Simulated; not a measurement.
# Cs2Pr2Cd2Te6, PBE: a self-consistent calculation at fixed positions

Program: an electronic-structure code (development build), plane waves with its own PAW datasets. The cell is a slab in vacuum. It was generated, and needn't be a real material.

## Input

Lengths are in Å, energies in eV and positions fractional. Keys for the starting density, mixing and convergence are left out.

```yaml
crystal:
  lattice:
    - [15.254464, 0.0, 0.0]
    - [0.865411, -4.426756, 0.0]
    - [0.0, 0.0, 16.097707]
  atoms:
    - { symbol: Cs, position: [0.441365, 0.560378, 0.422011] }
    - { symbol: Cs, position: [0.100522, 0.128875, 0.21981] }
    - { symbol: Pr, position: [0.756034, 0.78101, 0.314267] }
    - { symbol: Pr, position: [0.418007, 0.95027, 0.102692] }
    - { symbol: Cd, position: [0.629101, 0.382538, 0.166216] }
    - { symbol: Cd, position: [0.233966, 0.544658, 0.016733] }
    - { symbol: Te, position: [0.799843, 0.288566, 0.18273] }
    - { symbol: Te, position: [0.303122, 0.555469, 0.183538] }
    - { symbol: Te, position: [0.047099, 0.635583, 0.009381] }
    - { symbol: Te, position: [0.554345, 0.400601, 0.015304] }
    - { symbol: Te, position: [0.555948, 0.947976, 0.254977] }
    - { symbol: Te, position: [0.976246, 0.728041, 0.378974] }
kpoints:
  mp_grid: { grid: [2, 4, 1], shift: [0.0, 0.0, 0.0] }
magnetization:
  spin_polarized: false
scf:
  occupations: { method: fermi_dirac }
  lower_state_search: "off"
hamiltonian:
  pseudopotentials: { kind: paw }
  xc: pbe
basis:
  ecutwfc: 420
```

## Result

- Free energy: -83604.1119 eV per cell, -6967.0093 eV per atom (its zero depends on the PAW datasets)
- Energy extrapolated to zero smearing: -83603.5083 eV per cell
- Valence electrons: 180
- k-points at the start of the run: 6
- Spin: not polarised

Electrons near each atom are the smooth valence density's integral over a sphere (radii in Å: Cs 1.40, Pr 1.40, Cd 1.40, Te 1.40). The spheres may overlap, only waves up to 11 Å⁻¹ are summed, and the values aren't ionic charges.

| Atom | Electrons |
|---|---|
| Cs 1 | 6.67 |
| Cs 2 | 6.69 |
| Pr 3 | 10.37 |
| Pr 4 | 10.34 |
| Cd 5 | 18.88 |
| Cd 6 | 18.64 |
| Te 7 | 14.18 |
| Te 8 | 14.19 |
| Te 9 | 13.95 |
| Te 10 | 14.11 |
| Te 11 | 14.20 |
| Te 12 | 13.97 |

Long-wave Fourier components of the smooth valence density, as its integral over the cell times exp(-iG·r), in electrons:

| h k l | d, Å | Re | Im |
|---|---|---|---|
| 0 0 1 | 16.098 | 61.1 | -108 |
| 1 0 0 | 14.971 | -21.8 | 1.51 |
| 1 0 1 | 10.963 | 2.47 | -1.84 |
| 1 0 -1 | 10.963 | -34.6 | -39.9 |
| 0 0 2 | 8.049 | -3.21 | -30.1 |
| 2 0 0 | 7.486 | 8.72 | -19.0 |
| 1 0 2 | 7.089 | 4.80 | -8.11 |
| 1 0 -2 | 7.089 | 17.7 | -62.0 |
| 2 0 1 | 6.788 | -16.8 | -20.7 |
| 2 0 -1 | 6.788 | -4.55 | -27.2 |
| 2 0 2 | 5.481 | 10.8 | 19.1 |
| 2 0 -2 | 5.481 | 26.6 | -25.2 |
| 0 0 3 | 5.366 | 11.3 | -6.52 |
| 1 0 3 | 5.051 | 8.08 | -18.3 |

This state isn't known to be the ground state.
